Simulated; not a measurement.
# Fe2O2Cl2, a composed functional: a self-consistent calculation at fixed positions

Program: an electronic-structure code (development build), plane waves with its own PAW datasets. The cell matches entry 1010309 of the Crystallography Open Database, at 0.979 times its volume per atom.

## Input

Lengths are in Å, energies in eV and positions fractional. Keys for the starting density, mixing and convergence are left out.

```yaml
crystal:
  lattice:
    - [3.72402883, 0.0, 0.0]
    - [0.0, 7.89494111, 0.0]
    - [0.0, 0.0, 3.27714537]
  atoms:
    - { symbol: Fe, position: [0.0, 0.097, 0.5], spin: 4.0 }
    - { symbol: Fe, position: [0.5, 0.903, 0.0], spin: 4.0 }
    - { symbol: O, position: [0.0, 0.917, 0.0] }
    - { symbol: O, position: [0.5, 0.083, 0.5] }
    - { symbol: Cl, position: [0.0, 0.305, 0.0] }
    - { symbol: Cl, position: [0.5, 0.695, 0.5] }
kpoints:
  mp_grid: { grid: [5, 3, 6], shift: [0, 0, 0] }
magnetization:
  spin_polarized: true
scf:
  occupations: { method: fermi_dirac }
hamiltonian:
  pseudopotentials: { kind: paw }
  xc:
    exchange: pbe
    correlation: pbe
    exx: { coeff: 0.329, omega: 0.196 }
basis:
  ecutwfc: 420
```

## Result

- Free energy: -12255.8724 eV per cell, -2042.6454 eV per atom (its zero depends on the PAW datasets)
- Energy extrapolated to zero smearing: -12255.8724 eV per cell
- Valence electrons: 58
- k-points at the start of the run: 24
- Spin: collinear
- Total spin moment of the cell: about 10.0 μB

Electrons near each atom are the smooth valence density's integral over a sphere (radii in Å: Fe 1.40, O 0.95, Cl 1.28). The spheres may overlap, only waves up to 11 Å⁻¹ are summed, and the values aren't ionic charges. The spin moments are the program's own, from other spheres that don't overlap.

| Atom | Electrons | Spin moment, μB |
|---|---|---|
| Fe 1 | 15.91 | 3.92 |
| Fe 2 | 15.91 | 3.92 |
| O 3 | 5.83 | 0.40 |
| O 4 | 5.83 | 0.40 |
| Cl 5 | 6.31 | 0.21 |
| Cl 6 | 6.31 | 0.21 |

Long-wave Fourier components of the smooth valence density, as its integral over the cell times exp(-iG·r), in electrons:

| h k l | d, Å | Re | Im |
|---|---|---|---|
| 0 1 0 | 7.895 | 30.1 | 0.00 |
| 0 2 0 | 3.947 | 6.46 | 0.00 |
| 1 1 0 | 3.368 | 0.00 | -16.3 |
| 1 -1 0 | 3.368 | 0.00 | 16.3 |
| 0 1 1 | 3.027 | 0.00 | 10.5 |
| 0 1 -1 | 3.027 | 0.00 | 10.5 |
| 1 2 0 | 2.709 | 0.00 | -8.77 |
| 1 -2 0 | 2.709 | 0.00 | 8.77 |
| 0 3 0 | 2.632 | -0.39 | 0.00 |
| 0 2 1 | 2.522 | 0.00 | 28.9 |
| 0 2 -1 | 2.522 | 0.00 | 28.9 |
| 1 0 1 | 2.460 | -6.92 | 0.00 |
| 1 0 -1 | 2.460 | -6.92 | 0.00 |
| 1 1 1 | 2.349 | -10.6 | 0.00 |

This state isn't known to be the ground state.
